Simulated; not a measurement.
# Tb12Ni4, a composed functional: a self-consistent calculation at fixed positions

Program: an electronic-structure code (development build), plane waves with its own PAW datasets. The cell is strained, with displaced atoms. It was generated, and needn't be a real material.

## Input

Lengths are in Å, energies in eV and positions fractional. Keys for the starting density, mixing and convergence are left out.

```yaml
crystal:
  lattice:
    - [6.851925, -0.005049, -0.026164]
    - [-0.00702, 9.459984, -0.005469]
    - [-0.023999, -0.003608, 6.218603]
  atoms:
    - { symbol: Tb, position: [0.178719, 0.066618, 0.680032] }
    - { symbol: Tb, position: [0.316456, 0.927895, 0.187163] }
    - { symbol: Tb, position: [0.679067, 0.428887, 0.811726] }
    - { symbol: Tb, position: [0.823421, 0.57282, 0.308295] }
    - { symbol: Tb, position: [0.825645, 0.924221, 0.322538] }
    - { symbol: Tb, position: [0.681816, 0.069806, 0.822071] }
    - { symbol: Tb, position: [0.332109, 0.576084, 0.185207] }
    - { symbol: Tb, position: [0.173873, 0.42688, 0.669912] }
    - { symbol: Tb, position: [0.04358, 0.256822, 0.14904] }
    - { symbol: Tb, position: [0.470571, 0.74551, 0.662905] }
    - { symbol: Tb, position: [0.530269, 0.240951, 0.341348] }
    - { symbol: Tb, position: [0.956593, 0.753387, 0.845565] }
    - { symbol: Ni, position: [0.397477, 0.242135, 0.945144] }
    - { symbol: Ni, position: [0.118046, 0.744436, 0.442086] }
    - { symbol: Ni, position: [0.897231, 0.245283, 0.56183] }
    - { symbol: Ni, position: [0.613975, 0.754198, 0.05561] }
kpoints:
  mp_grid: { grid: [3, 2, 3], shift: [0.0, 0.5, 0.0] }
magnetization:
  spin_polarized: false
scf:
  occupations: { method: gaussian, width: 0.1371 }
  lower_state_search: "off"
hamiltonian:
  pseudopotentials: { kind: paw }
  xc: { exchange: { rpbe: 0.56, rpw86: 0.44 }, correlation: pbesol }
basis:
  ecutwfc: 420
```

## Result

- Free energy: -143270.6653 eV per cell, -8954.4166 eV per atom (its zero depends on the PAW datasets)
- Energy extrapolated to zero smearing: -143270.0351 eV per cell
- Valence electrons: 300
- k-points at the start of the run: 9
- Spin: not polarised

Electrons near each atom are the smooth valence density's integral over a sphere (radii in Å: Tb 1.40, Ni 1.38). The spheres may overlap, only waves up to 11 Å⁻¹ are summed, and the values aren't ionic charges.

| Atom | Electrons |
|---|---|
| Tb 1 | 16.97 |
| Tb 2 | 16.96 |
| Tb 3 | 16.94 |
| Tb 4 | 16.97 |
| Tb 5 | 16.96 |
| Tb 6 | 16.97 |
| Tb 7 | 16.98 |
| Tb 8 | 16.96 |
| Tb 9 | 16.94 |
| Tb 10 | 16.97 |
| Tb 11 | 16.96 |
| Tb 12 | 16.96 |
| Ni 13 | 17.73 |
| Ni 14 | 17.74 |
| Ni 15 | 17.72 |
| Ni 16 | 17.80 |

Long-wave Fourier components of the smooth valence density, as its integral over the cell times exp(-iG·r), in electrons:

| h k l | d, Å | Re | Im |
|---|---|---|---|
| 0 1 0 | 9.460 | 1.79 | 1.68 |
| 1 0 0 | 6.852 | -0.11 | 0.17 |
| 0 0 1 | 6.218 | 0.10 | -0.24 |
| 1 -1 0 | 5.553 | 1.57 | 0.27 |
| 1 1 0 | 5.545 | -2.71 | -0.83 |
| 0 1 -1 | 5.199 | -19.9 | -0.72 |
| 0 1 1 | 5.194 | 22.2 | 1.13 |
| 0 2 0 | 4.730 | -49.8 | -2.62 |
| 1 0 -1 | 4.622 | -32.0 | 3.06 |
| 1 0 1 | 4.587 | -39.0 | 4.79 |
| 1 -1 -1 | 4.153 | 26.9 | -3.11 |
| 1 1 -1 | 4.153 | -28.2 | -2.53 |
| 1 -1 1 | 4.131 | 22.9 | -1.44 |
| 1 1 1 | 4.125 | -24.2 | 1.12 |

This state isn't known to be the ground state.
